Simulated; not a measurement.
# V2Hg2O6, PBE +U: a self-consistent calculation at fixed positions

Program: an electronic-structure code (development build), plane waves with its own PAW datasets. The cell is a known structure type with other elements put in, at an estimated volume. It was generated, and needn't be a real material.

## Input

Lengths are in Å, energies in eV and positions fractional. Keys for the starting density, mixing and convergence are left out.

```yaml
crystal:
  lattice:
    - [3.84343465, 3.84343465, 0.0]
    - [3.84343465, -3.84343465, 0.0]
    - [0.0, 0.0, 3.84343465]
  atoms:
    - { symbol: V, position: [0.0, 0.5, 0.5], spin: 2.0 }
    - { symbol: V, position: [0.5, 0.0, 0.5], spin: 2.0 }
    - { symbol: Hg, position: [0.0, 0.0, 0.0] }
    - { symbol: Hg, position: [0.5, 0.5, 0.0] }
    - { symbol: O, position: [0.0, 0.5, 0.0] }
    - { symbol: O, position: [0.5, 0.0, 0.0] }
    - { symbol: O, position: [0.25, 0.75, 0.5] }
    - { symbol: O, position: [0.75, 0.25, 0.5] }
    - { symbol: O, position: [0.25, 0.25, 0.5] }
    - { symbol: O, position: [0.75, 0.75, 0.5] }
kpoints:
  mp_grid: { grid: [4, 4, 5], shift: [0.5, 0.5, 0.0] }
magnetization:
  spin_polarized: true
scf:
  occupations: { method: fermi_dirac }
hamiltonian:
  pseudopotentials: { kind: paw }
  xc: pbe
  hubbard:
    projectors: all-electron-ortho-atomic
    sites: [{ species: V, l: d, u_eff: 5.81 }]
basis:
  ecutwfc: 420
```

## Result

- Free energy: -36844.1762 eV per cell, -3684.4176 eV per atom (its zero depends on the PAW datasets)
- Energy extrapolated to zero smearing: -36844.1491 eV per cell
- Valence electrons: 102
- k-points at the start of the run: 40 (the crystal's symmetry wasn't imposed)
- Spin: collinear
- Total spin moment of the cell: about 1.9 μB

Electrons near each atom are the smooth valence density's integral over a sphere (radii in Å: V 1.40, Hg 1.40, O 0.95). The spheres may overlap, only waves up to 11 Å⁻¹ are summed, and the values aren't ionic charges. The spin moments are the program's own, from other spheres that don't overlap.

| Atom | Electrons | Spin moment, μB |
|---|---|---|
| V 1 | 13.28 | 0.85 |
| V 2 | 13.28 | 0.85 |
| Hg 3 | 18.26 | 0.02 |
| Hg 4 | 18.26 | 0.02 |
| O 5 | 5.69 | -0.06 |
| O 6 | 5.69 | -0.06 |
| O 7 | 5.69 | -0.06 |
| O 8 | 5.69 | -0.06 |
| O 9 | 5.69 | -0.06 |
| O 10 | 5.69 | -0.06 |

Long-wave Fourier components of the smooth valence density, as the integral over the cell of the density times exp(-iG·r), in electrons:

| h k l | d, Å | Re | Im |
|---|---|---|---|
| 1 1 0 | 3.843 | 0.48 | 0.00 |
| 0 0 1 | 3.843 | 0.49 | 0.00 |
| 1 -1 0 | 3.843 | 0.48 | 0.00 |
| 1 0 1 | 3.138 | 0.06 | 0.00 |
| 1 0 -1 | 3.138 | -0.06 | 0.00 |
| 2 0 0 | 2.718 | 29.5 | 0.00 |
| 0 2 0 | 2.718 | 29.5 | 0.00 |
| 1 1 1 | 2.718 | 29.4 | 0.00 |
| 1 1 -1 | 2.718 | 29.6 | 0.00 |
| 1 -1 1 | 2.718 | 29.6 | 0.00 |
| 1 -1 -1 | 2.718 | 29.4 | 0.00 |
| 2 1 0 | 2.431 | -0.07 | 0.00 |
| 1 2 0 | 2.431 | 0.07 | 0.00 |
| 2 -1 0 | 2.431 | 0.07 | 0.00 |

This state isn't known to be the ground state.
